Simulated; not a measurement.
# Ag8Te4, a composed functional: a self-consistent calculation at fixed positions

Program: an electronic-structure code (development build), plane waves with its own PAW datasets. The cell is disordered. It was generated, and needn't be a real material.

## Input

Lengths are in Å, energies in eV and positions fractional. Keys for the starting density, mixing and convergence are left out.

```yaml
crystal:
  lattice:
    - [6.679758, -1.059895, -0.44214]
    - [-1.128816, 6.949613, 0.57094]
    - [-0.601145, -0.857949, 6.457799]
  atoms:
    - { symbol: Ag, position: [0.036252, 0.341275, 0.048512] }
    - { symbol: Ag, position: [0.408911, 0.751623, 0.337182] }
    - { symbol: Ag, position: [0.896603, 0.914597, 0.587252] }
    - { symbol: Ag, position: [0.704161, 0.447014, 0.593011] }
    - { symbol: Ag, position: [0.111262, 0.699183, 0.837696] }
    - { symbol: Ag, position: [0.507667, 0.635428, 0.865802] }
    - { symbol: Ag, position: [0.581711, 0.050696, 0.755249] }
    - { symbol: Ag, position: [0.426721, 0.258995, 0.05916] }
    - { symbol: Te, position: [0.248996, 0.283185, 0.592642] }
    - { symbol: Te, position: [0.896571, 0.926787, 0.033035] }
    - { symbol: Te, position: [0.951311, 0.63408, 0.290496] }
    - { symbol: Te, position: [0.730368, 0.137602, 0.307517] }
kpoints:
  mp_grid: { grid: [3, 3, 3], shift: [0.5, 0.0, 0.5] }
magnetization:
  spin_polarized: false
scf:
  occupations: { method: fermi_dirac }
  lower_state_search: "off"
hamiltonian:
  pseudopotentials: { kind: paw }
  xc: { exchange: r2scan, correlation: pbesol }
basis:
  ecutwfc: 500
```

## Result

- Free energy: -88913.5461 eV per cell, -7409.4622 eV per atom (its zero depends on the PAW datasets)
- Energy extrapolated to zero smearing: -88913.4682 eV per cell
- Valence electrons: 216
- k-points at the start of the run: 14
- Spin: not polarised

Electrons near each atom are the smooth valence density's integral over a sphere (radii in Å: Ag 1.40, Te 1.40). The spheres may overlap, only waves up to 11 Å⁻¹ are summed, and the values aren't ionic charges.

| Atom | Electrons |
|---|---|
| Ag 1 | 18.02 |
| Ag 2 | 17.87 |
| Ag 3 | 18.06 |
| Ag 4 | 18.01 |
| Ag 5 | 17.99 |
| Ag 6 | 18.00 |
| Ag 7 | 17.95 |
| Ag 8 | 17.93 |
| Te 9 | 14.03 |
| Te 10 | 14.18 |
| Te 11 | 14.14 |
| Te 12 | 14.17 |

Long-wave Fourier components of the smooth valence density, as the integral over the cell of the density times exp(-iG·r), in electrons:

| h k l | d, Å | Re | Im |
|---|---|---|---|
| 0 1 0 | 6.678 | -2.64 | 4.95 |
| 0 0 1 | 6.461 | 8.95 | 15.4 |
| 1 0 0 | 6.353 | -0.58 | 16.6 |
| 1 -1 0 | 5.598 | -0.22 | 7.34 |
| 1 0 -1 | 4.923 | 4.25 | -7.04 |
| 0 1 -1 | 4.846 | 1.36 | -7.29 |
| 0 1 1 | 4.464 | -11.2 | -4.61 |
| 1 -1 -1 | 4.377 | -8.01 | -3.92 |
| 1 0 1 | 4.218 | 3.15 | -28.6 |
| 1 -1 1 | 4.098 | 8.38 | 22.7 |
| 1 1 0 | 4.000 | 2.01 | 32.6 |
| 1 1 -1 | 3.647 | 0.17 | 7.88 |
| 1 -2 0 | 3.453 | 8.07 | 22.8 |
| 0 2 0 | 3.339 | -23.2 | -3.09 |

This state isn't known to be the ground state.
